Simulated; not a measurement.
# K2Sn2Sb2As, a composed functional: a self-consistent calculation at fixed positions

Program: an electronic-structure code (development build), plane waves with its own PAW datasets. The cell is a crystal's, with a point defect. It was generated, and needn't be a real material.

## Input

Lengths are in Å, energies in eV and positions fractional. Keys for the starting density, mixing and convergence are left out.

```yaml
crystal:
  lattice:
    - [2.251699, 3.918432, 0.007716]
    - [-2.205328, 3.89166, -0.006722]
    - [0.043617, 0.001733, 13.492718]
  atoms:
    - { symbol: K, position: [0.347296, 0.371167, 0.72037] }
    - { symbol: K, position: [0.611041, 0.665235, 0.219845] }
    - { symbol: Sn, position: [0.933516, 0.988791, 0.994105] }
    - { symbol: Sn, position: [0.002966, 0.046068, 0.488677] }
    - { symbol: Sb, position: [0.295159, 0.297472, 0.393577] }
    - { symbol: Sb, position: [0.659455, 0.56226, 0.919197] }
    - { symbol: As, position: [0.338235, 0.236659, 0.932288] }
kpoints:
  mp_grid: { grid: [5, 5, 2], shift: [0.5, 0.0, 0.0] }
magnetization:
  spin_polarized: false
scf:
  occupations: { method: fermi_dirac }
  lower_state_search: "off"
hamiltonian:
  pseudopotentials: { kind: paw }
  xc: { exchange: pbe, correlation: vwn5 }
basis:
  ecutwfc: 420
```

## Result

- Free energy: -33256.2991 eV per cell, -4750.8999 eV per atom (its zero depends on the PAW datasets)
- Energy extrapolated to zero smearing: -33256.2575 eV per cell
- Valence electrons: 91
- k-points at the start of the run: 26
- Spin: not polarised

Electrons near each atom are the smooth valence density's integral over a sphere (radii in Å: K 1.40, Sn 1.40, Sb 1.40, As 1.40). The spheres may overlap, only waves up to 11 Å⁻¹ are summed, and the values aren't ionic charges.

| Atom | Electrons |
|---|---|
| K 1 | 7.86 |
| K 2 | 7.83 |
| Sn 3 | 12.64 |
| Sn 4 | 12.32 |
| Sb 5 | 13.30 |
| Sb 6 | 13.57 |
| As 7 | 14.51 |

Long-wave Fourier components of the smooth valence density, as its integral over the cell times exp(-iG·r), in electrons:

| h k l | d, Å | Re | Im |
|---|---|---|---|
| 0 0 1 | 13.492 | 14.7 | 3.62 |
| 0 0 2 | 6.746 | 29.3 | 31.6 |
| 0 0 3 | 4.497 | 9.09 | 11.8 |
| 1 1 0 | 3.905 | -1.53 | 2.40 |
| 1 0 0 | 3.891 | -4.19 | -8.52 |
| 0 1 0 | 3.851 | -0.08 | -19.1 |
| 1 1 1 | 3.751 | -6.81 | -1.98 |
| 1 1 -1 | 3.751 | 3.93 | -5.27 |
| 1 0 1 | 3.744 | -7.34 | 9.79 |
| 1 0 -1 | 3.733 | -11.0 | 15.1 |
| 0 1 -1 | 3.708 | -10.2 | 9.89 |
| 0 1 1 | 3.698 | 1.07 | 2.29 |
| 1 1 2 | 3.380 | 10.3 | -10.4 |
| 1 1 -2 | 3.379 | 11.7 | 12.4 |

This state isn't known to be the ground state.
